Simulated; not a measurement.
# Pd2Sb2S2, a composed functional: a self-consistent calculation at fixed positions

Program: an electronic-structure code (development build), plane waves with its own PAW datasets. The cell is a known structure type with other elements put in, then strained and with its atoms displaced. It was generated, and needn't be a real material.

## Input

Lengths are in Å, energies in eV and positions fractional. Keys for the starting density, mixing and convergence are left out.

```yaml
crystal:
  lattice:
    - [5.00296, -0.005628, 0.000793]
    - [-0.006759, 5.995308, 0.002906]
    - [0.000587, 0.001792, 3.700513]
  atoms:
    - { symbol: Pd, position: [0.252035, 0.981278, 0.035775] }
    - { symbol: Pd, position: [0.745955, 0.484037, 0.503022] }
    - { symbol: Sb, position: [0.010135, 0.374605, 0.993664] }
    - { symbol: Sb, position: [0.968983, 0.889968, 0.52284] }
    - { symbol: S, position: [0.434392, 0.626029, 0.962728] }
    - { symbol: S, position: [0.539584, 0.128871, 0.540798] }
kpoints:
  mp_grid: { grid: [4, 3, 5], shift: [0.0, 0.5, 0.5] }
magnetization:
  spin_polarized: false
scf:
  occupations: { method: fermi_dirac, width: 0.0168 }
  lower_state_search: "off"
hamiltonian:
  pseudopotentials: { kind: paw }
  xc: { exchange: r2scan, correlation: pbesol }
basis:
  ecutwfc: 500
```

## Result

- Free energy: -28822.6757 eV per cell, -4803.7793 eV per atom (its zero depends on the PAW datasets)
- Energy extrapolated to zero smearing: -28822.6733 eV per cell
- Valence electrons: 78
- k-points at the start of the run: 31
- Spin: not polarised

Electrons near each atom are the smooth valence density's integral over a sphere (radii in Å: Pd 1.40, Sb 1.40, S 1.32). The spheres may overlap, only waves up to 11 Å⁻¹ are summed, and the values aren't ionic charges.

| Atom | Electrons |
|---|---|
| Pd 1 | 17.83 |
| Pd 2 | 17.82 |
| Sb 3 | 13.37 |
| Sb 4 | 13.34 |
| S 5 | 5.48 |
| S 6 | 5.49 |

Long-wave Fourier components of the smooth valence density, as its integral over the cell times exp(-iG·r), in electrons:

| h k l | d, Å | Re | Im |
|---|---|---|---|
| 0 1 0 | 5.995 | 0.71 | -0.68 |
| 1 0 0 | 5.003 | 14.7 | 0.85 |
| 1 -1 0 | 3.845 | -2.26 | -22.8 |
| 1 1 0 | 3.837 | 3.51 | -24.1 |
| 0 0 1 | 3.700 | -0.23 | 0.81 |
| 0 1 1 | 3.150 | 6.31 | -7.91 |
| 0 1 -1 | 3.148 | 6.68 | -3.66 |
| 0 2 0 | 2.998 | 24.2 | 17.3 |
| 1 0 1 | 2.976 | -2.46 | -26.3 |
| 1 0 -1 | 2.975 | 3.45 | -27.2 |
| 1 -1 -1 | 2.667 | -8.14 | 12.2 |
| 1 -1 1 | 2.666 | -12.1 | 13.8 |
| 1 1 1 | 2.665 | -11.3 | -13.2 |
| 1 1 -1 | 2.662 | -5.09 | -14.1 |

This state isn't known to be the ground state.
